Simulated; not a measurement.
# B3C2Y2, a composed functional: a self-consistent calculation at fixed positions

Program: an electronic-structure code (development build), plane waves with its own PAW datasets. The cell is strained, with displaced atoms. It was generated, and needn't be a real material.

## Input

Lengths are in Å, energies in eV and positions fractional. Keys for the starting density, mixing and convergence are left out.

```yaml
crystal:
  lattice:
    - [3.430103, 0.134095, -0.013643]
    - [1.444007, -7.138155, 0.16685]
    - [0.014548, 0.091624, -3.739746]
  atoms:
    - { symbol: B, position: [0.998412, 0.998106, 0.001468] }
    - { symbol: C, position: [0.103669, 0.791066, 0.007106] }
    - { symbol: C, position: [0.892887, 0.212887, 0.008458] }
    - { symbol: B, position: [0.218028, 0.567537, 0.002133] }
    - { symbol: B, position: [0.790525, 0.437359, 0.993529] }
    - { symbol: "Y", position: [0.367443, 0.271292, 0.502361] }
    - { symbol: "Y", position: [0.632377, 0.730081, 0.495375] }
kpoints:
  mp_grid: { grid: [5, 3, 5], shift: [0.0, 0.0, 0.0] }
magnetization:
  spin_polarized: false
scf:
  occupations: { method: tetrahedron }
  lower_state_search: "off"
hamiltonian:
  pseudopotentials: { kind: paw }
  xc: { exchange: { rpbe: 0.18, b88: 0.82 }, correlation: lyp }
basis:
  ecutwfc: 420
```

## Result

- Free energy: -8696.1043 eV per cell, -1242.3006 eV per atom (its zero depends on the PAW datasets)
- Valence electrons: 39
- k-points at the start of the run: 38
- Spin: not polarised

Electrons near each atom are the smooth valence density's integral over a sphere (radii in Å: B 1.15, C 1.06, Y 1.40). The spheres may overlap, only waves up to 11 Å⁻¹ are summed, and the values aren't ionic charges.

| Atom | Electrons |
|---|---|
| B 1 | 3.31 |
| C 2 | 4.15 |
| C 3 | 4.09 |
| B 4 | 3.09 |
| B 5 | 3.07 |
| Y 6 | 8.97 |
| Y 7 | 8.98 |

Long-wave Fourier components of the smooth valence density, as its integral over the cell times exp(-iG·r), in electrons:

| h k l | d, Å | Re | Im |
|---|---|---|---|
| 0 1 0 | 7.183 | -2.92 | 0.09 |
| 0 0 1 | 3.736 | -1.76 | -0.35 |
| 0 2 0 | 3.591 | -13.1 | 0.20 |
| 1 0 0 | 3.388 | -1.37 | 0.03 |
| 0 1 -1 | 3.382 | 1.28 | 0.16 |
| 1 1 0 | 3.274 | -1.18 | 0.03 |
| 0 1 1 | 3.251 | 1.80 | -0.06 |
| 1 -1 0 | 2.891 | 6.16 | 0.01 |
| 1 2 0 | 2.689 | 5.92 | 0.08 |
| 0 2 -1 | 2.654 | 7.79 | -0.27 |
| 1 0 1 | 2.531 | 10.3 | -0.10 |
| 0 2 1 | 2.529 | 6.99 | 0.26 |
| 1 0 -1 | 2.490 | 9.85 | 0.13 |
| 1 1 -1 | 2.470 | 9.57 | 0.11 |

This state isn't known to be the ground state.
